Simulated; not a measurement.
# Sr2O8Tm2, PBE: a self-consistent calculation at fixed positions

Program: an electronic-structure code (development build), plane waves with its own PAW datasets. The cell is disordered. It was generated, and needn't be a real material.

## Input

Lengths are in Å, energies in eV and positions fractional. Keys for the starting density, mixing and convergence are left out.

```yaml
crystal:
  lattice:
    - [6.541636, -0.982777, 0.488544]
    - [-0.475172, 6.042738, -0.888665]
    - [0.291806, 0.58057, 4.44561]
  atoms:
    - { symbol: Sr, position: [0.304711, 0.173859, 0.118728] }
    - { symbol: Sr, position: [0.798293, 0.233373, 0.82136] }
    - { symbol: O, position: [0.23837, 0.613909, 0.6742] }
    - { symbol: O, position: [0.740145, 0.010698, 0.333522] }
    - { symbol: O, position: [0.880177, 0.661002, 0.775822] }
    - { symbol: O, position: [0.106535, 0.020606, 0.65441] }
    - { symbol: Tm, position: [0.082925, 0.634376, 0.201778] }
    - { symbol: Tm, position: [0.595641, 0.601245, 0.445302] }
    - { symbol: O, position: [0.314649, 0.902111, 0.69011] }
    - { symbol: O, position: [0.790773, 0.848123, 0.020218] }
    - { symbol: O, position: [0.178672, 0.329145, 0.611895] }
    - { symbol: O, position: [0.435829, 0.60529, 0.973007] }
kpoints:
  mp_grid: { grid: [3, 3, 4], shift: [0.0, 0.5, 0.0] }
magnetization:
  spin_polarized: false
scf:
  occupations: { method: fermi_dirac }
  lower_state_search: "off"
hamiltonian:
  pseudopotentials: { kind: paw }
  xc: pbe
basis:
  ecutwfc: 420
```

## Result

- Free energy: -37442.1818 eV per cell, -3120.1818 eV per atom (its zero depends on the PAW datasets)
- Energy extrapolated to zero smearing: -37441.7524 eV per cell
- Valence electrons: 114
- k-points at the start of the run: 19
- Spin: not polarised

Electrons near each atom are the smooth valence density's integral over a sphere (radii in Å: Sr 1.40, O 0.95, Tm 1.40). The spheres may overlap, only waves up to 11 Å⁻¹ are summed, and the values aren't ionic charges.

| Atom | Electrons |
|---|---|
| Sr 1 | 8.08 |
| Sr 2 | 8.12 |
| O 3 | 5.51 |
| O 4 | 5.48 |
| O 5 | 5.53 |
| O 6 | 5.41 |
| Tm 7 | 20.82 |
| Tm 8 | 20.82 |
| O 9 | 5.44 |
| O 10 | 5.46 |
| O 11 | 5.53 |
| O 12 | 5.51 |

Long-wave Fourier components of the smooth valence density, as its integral over the cell times exp(-iG·r), in electrons:

| h k l | d, Å | Re | Im |
|---|---|---|---|
| 1 0 0 | 6.406 | 5.61 | -5.00 |
| 0 1 0 | 5.957 | -20.8 | 26.4 |
| 1 -1 0 | 4.978 | 6.85 | 1.68 |
| 0 0 1 | 4.462 | -7.02 | -4.58 |
| 1 1 0 | 3.930 | 1.43 | 3.36 |
| 1 0 1 | 3.878 | 13.7 | -4.40 |
| 0 1 1 | 3.582 | 17.9 | 6.57 |
| 0 1 -1 | 3.560 | -3.88 | -12.2 |
| 1 0 -1 | 3.477 | 8.90 | -2.90 |
| 1 -1 1 | 3.472 | -16.7 | -1.30 |
| 2 0 0 | 3.203 | -8.31 | -18.9 |
| 1 -1 -1 | 3.191 | -11.8 | -6.04 |
| 2 -1 0 | 3.142 | -30.7 | 5.13 |
| 1 1 1 | 3.066 | 10.8 | 27.9 |

This state isn't known to be the ground state.
